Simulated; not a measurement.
# NaO2Ni, revPBE with spin-orbit coupling: a self-consistent calculation at fixed positions

Program: an electronic-structure code (development build), plane waves with its own PAW datasets. The cell is a known structure type with other elements put in, at an estimated volume. It was generated, and needn't be a real material.

## Input

Lengths are in Å, energies in eV and positions fractional. Keys for the starting density, mixing and convergence are left out.

```yaml
crystal:
  lattice:
    - [3.07475644, 0.0, 0.0]
    - [-1.53737873, 2.66281982, 0.0]
    - [0.0, -1.77521018, 5.1384901]
  atoms:
    - { symbol: Na, position: [0.0, 0.0, 0.0] }
    - { symbol: O, position: [0.234, 0.468, 0.702] }
    - { symbol: O, position: [0.766, 0.532, 0.298] }
    - { symbol: Ni, position: [0.5, 0.0, 0.5], spin: 2, spin_axis: [1.0, 0.0, 0.0] }
kpoints:
  mp_grid: { grid: [7, 7, 4], shift: [0.0, 0.5, 0.0] }
magnetization:
  noncollinear: true
  spin_orbit: true
scf:
  occupations: { method: fermi_dirac }
hamiltonian:
  pseudopotentials: { kind: paw_fr }
  xc: revpbe
basis:
  ecutwfc: 420
```

## Result

- Free energy: -8468.7415 eV per cell, -2117.1854 eV per atom (its zero depends on the PAW datasets)
- Energy extrapolated to zero smearing: -8468.7033 eV per cell
- Valence electrons: 39
- k-points at the start of the run: 60
- Spin: spinor wavefunctions
- Total spin moment of the cell: about (1.0, 0.0, 0.0) μB

Electrons near each atom are the smooth valence density's integral over a sphere (radii in Å: Na 1.40, O 0.95, Ni 1.38). The spheres may overlap, only waves up to 11 Å⁻¹ are summed, and the values aren't ionic charges. The spin moments are the program's own, under a smooth weight round each atom that overlaps its neighbours', so an atom can show some of a neighbour's spin and they needn't add up to the total.

| Atom | Electrons | Spin moment (x, y, z), μB |
|---|---|---|
| Na 1 | 8.56 | 0.01, 0.00, 0.00 |
| O 2 | 5.61 | 0.14, 0.00, 0.00 |
| O 3 | 5.61 | 0.14, 0.00, 0.00 |
| Ni 4 | 17.79 | 0.80, 0.00, 0.00 |

Long-wave Fourier components of the smooth valence density, as its integral over the cell times exp(-iG·r), in electrons:

| h k l | d, Å | Re | Im |
|---|---|---|---|
| 0 0 1 | 5.138 | -11.4 | 0.00 |
| 0 1 -1 | 2.624 | -5.47 | 0.00 |
| 1 -1 0 | 2.624 | -5.47 | 0.00 |
| 1 0 0 | 2.624 | -5.47 | 0.00 |
| 0 0 2 | 2.569 | 12.0 | 0.00 |
| 0 1 0 | 2.517 | 10.8 | 0.00 |
| 1 -1 1 | 2.517 | 10.8 | 0.00 |
| 1 0 -1 | 2.517 | 10.8 | 0.00 |
| 0 1 -2 | 2.191 | 23.1 | 0.00 |
| 1 -1 -1 | 2.191 | 23.1 | 0.00 |
| 1 0 1 | 2.191 | 23.1 | 0.00 |
| 0 1 1 | 2.015 | -2.30 | 0.00 |
| 1 -1 2 | 2.015 | -2.30 | 0.00 |
| 1 0 -2 | 2.015 | -2.30 | 0.00 |

This state isn't known to be the ground state.
